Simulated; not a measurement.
# Si2CeAg2, PBE: a self-consistent calculation at fixed positions

Program: an electronic-structure code (development build), plane waves with its own PAW datasets. The cell is strained, with displaced atoms. It was generated, and needn't be a real material.

## Input

Lengths are in Å, energies in eV and positions fractional. Keys for the starting density, mixing and convergence are left out.

```yaml
crystal:
  lattice:
    - [0.06869, 4.405168, -0.015524]
    - [4.368482, 0.06869, 0.027235]
    - [2.184469, 2.256375, -5.453363]
  atoms:
    - { symbol: Si, position: [0.369688, 0.349158, 0.241026] }
    - { symbol: Si, position: [0.628171, 0.623811, 0.735892] }
    - { symbol: Ce, position: [0.06021, 0.006804, 0.987656] }
    - { symbol: Ag, position: [0.725108, 0.219465, 0.494795] }
    - { symbol: Ag, position: [0.233883, 0.754097, 0.503325] }
kpoints:
  mp_grid: { grid: [5, 5, 4], shift: [0.0, 0.5, 0.0] }
magnetization:
  spin_polarized: false
scf:
  occupations: { method: fermi_dirac }
  lower_state_search: "off"
hamiltonian:
  pseudopotentials: { kind: paw }
  xc: pbe
basis:
  ecutwfc: 420
```

## Result

- Free energy: -23029.6253 eV per cell, -4605.9251 eV per atom (its zero depends on the PAW datasets)
- Energy extrapolated to zero smearing: -23029.4891 eV per cell
- Valence electrons: 58
- k-points at the start of the run: 51
- Spin: not polarised

Electrons near each atom are the smooth valence density's integral over a sphere (radii in Å: Si 1.40, Ce 1.40, Ag 1.40). The spheres may overlap, only waves up to 11 Å⁻¹ are summed, and the values aren't ionic charges.

| Atom | Electrons |
|---|---|
| Si 1 | 3.26 |
| Si 2 | 3.33 |
| Ce 3 | 9.23 |
| Ag 4 | 18.24 |
| Ag 5 | 18.25 |

Long-wave Fourier components of the smooth valence density, as the integral over the cell of the density times exp(-iG·r), in electrons:

| h k l | d, Å | Re | Im |
|---|---|---|---|
| 0 0 1 | 5.459 | -24.6 | 0.47 |
| 1 0 1 | 4.094 | 5.24 | -2.09 |
| 1 0 0 | 4.073 | 2.71 | -2.70 |
| 0 1 0 | 4.072 | 7.43 | -0.26 |
| 0 1 1 | 4.037 | -0.25 | -0.61 |
| 1 1 1 | 3.150 | -18.2 | -6.84 |
| 1 -1 0 | 3.053 | -18.9 | -2.88 |
| 1 0 2 | 2.815 | 3.23 | -0.99 |
| 0 1 -1 | 2.813 | 3.38 | -0.63 |
| 1 0 -1 | 2.795 | 4.82 | -1.85 |
| 0 1 2 | 2.778 | 8.80 | 1.05 |
| 1 1 0 | 2.733 | 26.0 | 3.32 |
| 0 0 2 | 2.729 | 25.5 | 0.62 |
| 1 1 2 | 2.724 | 26.1 | 4.15 |

This state isn't known to be the ground state. Spin polarisation was switched off, and a magnetic state may lie much lower.
